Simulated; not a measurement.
# B4Er2C4, r2SCAN: a self-consistent calculation at fixed positions

Program: an electronic-structure code (development build), plane waves with its own PAW datasets. The cell is strained, with displaced atoms. It was generated, and needn't be a real material.

## Input

Lengths are in Å, energies in eV and positions fractional. Keys for the starting density, mixing and convergence are left out.

```yaml
crystal:
  lattice:
    - [5.590251, 0.087806, -0.010546]
    - [0.087806, 5.463902, -0.101216]
    - [-0.006934, -0.066552, 3.531174]
  atoms:
    - { symbol: B, position: [0.355048, 0.863237, 0.531588] }
    - { symbol: B, position: [0.13786, 0.362865, 0.488927] }
    - { symbol: B, position: [0.659892, 0.13092, 0.497466] }
    - { symbol: B, position: [0.866253, 0.643589, 0.523326] }
    - { symbol: Er, position: [0.008509, 0.991162, 0.001027], spin: 3.0 }
    - { symbol: Er, position: [0.498355, 0.507125, 0.000945], spin: 3.0 }
    - { symbol: C, position: [0.15268, 0.664687, 0.503168] }
    - { symbol: C, position: [0.325643, 0.163799, 0.480655] }
    - { symbol: C, position: [0.844727, 0.339853, 0.510987] }
    - { symbol: C, position: [0.668983, 0.845674, 0.50458] }
kpoints:
  mp_grid: { grid: [3, 4, 5], shift: [0.5, 0.0, 0.0] }
magnetization:
  spin_polarized: true
scf:
  occupations: { method: gaussian, width: 0.0174 }
hamiltonian:
  pseudopotentials: { kind: paw }
  xc: r2scan
basis:
  ecutwfc: 500
```

## Result

- Free energy: -25836.2368 eV per cell, -2583.6237 eV per atom (its zero depends on the PAW datasets)
- Energy extrapolated to zero smearing: -25836.2365 eV per cell
- Valence electrons: 72
- k-points at the start of the run: 31
- Spin: collinear
- Total spin moment of the cell: about 5.7 μB

Electrons near each atom are the smooth valence density's integral over a sphere (radii in Å: B 1.15, Er 1.40, C 1.06). The spheres may overlap, only waves up to 11 Å⁻¹ are summed, and the values aren't ionic charges. The spin moments are the program's own, from other spheres that don't overlap.

| Atom | Electrons | Spin moment, μB |
|---|---|---|
| B 1 | 3.41 | -0.01 |
| B 2 | 3.71 | 0.00 |
| B 3 | 3.48 | 0.00 |
| B 4 | 3.66 | 0.00 |
| Er 5 | 19.94 | 2.85 |
| Er 6 | 19.85 | 2.82 |
| C 7 | 4.22 | 0.00 |
| C 8 | 4.13 | 0.00 |
| C 9 | 4.18 | 0.00 |
| C 10 | 4.22 | 0.00 |

Long-wave Fourier components of the smooth valence density, as its integral over the cell times exp(-iG·r), in electrons:

| h k l | d, Å | Re | Im |
|---|---|---|---|
| 1 0 0 | 5.588 | 1.04 | -1.16 |
| 0 1 0 | 5.459 | 0.29 | 1.94 |
| 1 1 0 | 3.968 | 27.0 | -0.40 |
| 1 -1 0 | 3.845 | 26.8 | -0.66 |
| 0 0 1 | 3.529 | 14.1 | 0.23 |
| 0 1 -1 | 3.015 | 0.54 | 1.59 |
| 1 0 -1 | 2.988 | -0.34 | -1.11 |
| 1 0 1 | 2.980 | -1.15 | -0.84 |
| 0 1 1 | 2.915 | -0.74 | 1.29 |
| 2 0 0 | 2.794 | 21.9 | -1.20 |
| 0 2 0 | 2.729 | 22.1 | 0.49 |
| 1 1 -1 | 2.676 | 30.5 | -0.65 |
| 1 -1 1 | 2.632 | 29.9 | -1.51 |
| 1 1 1 | 2.600 | 30.2 | -0.51 |

This state isn't known to be the ground state. An open f shell has many self-consistent states, and a run often ends in a higher one.
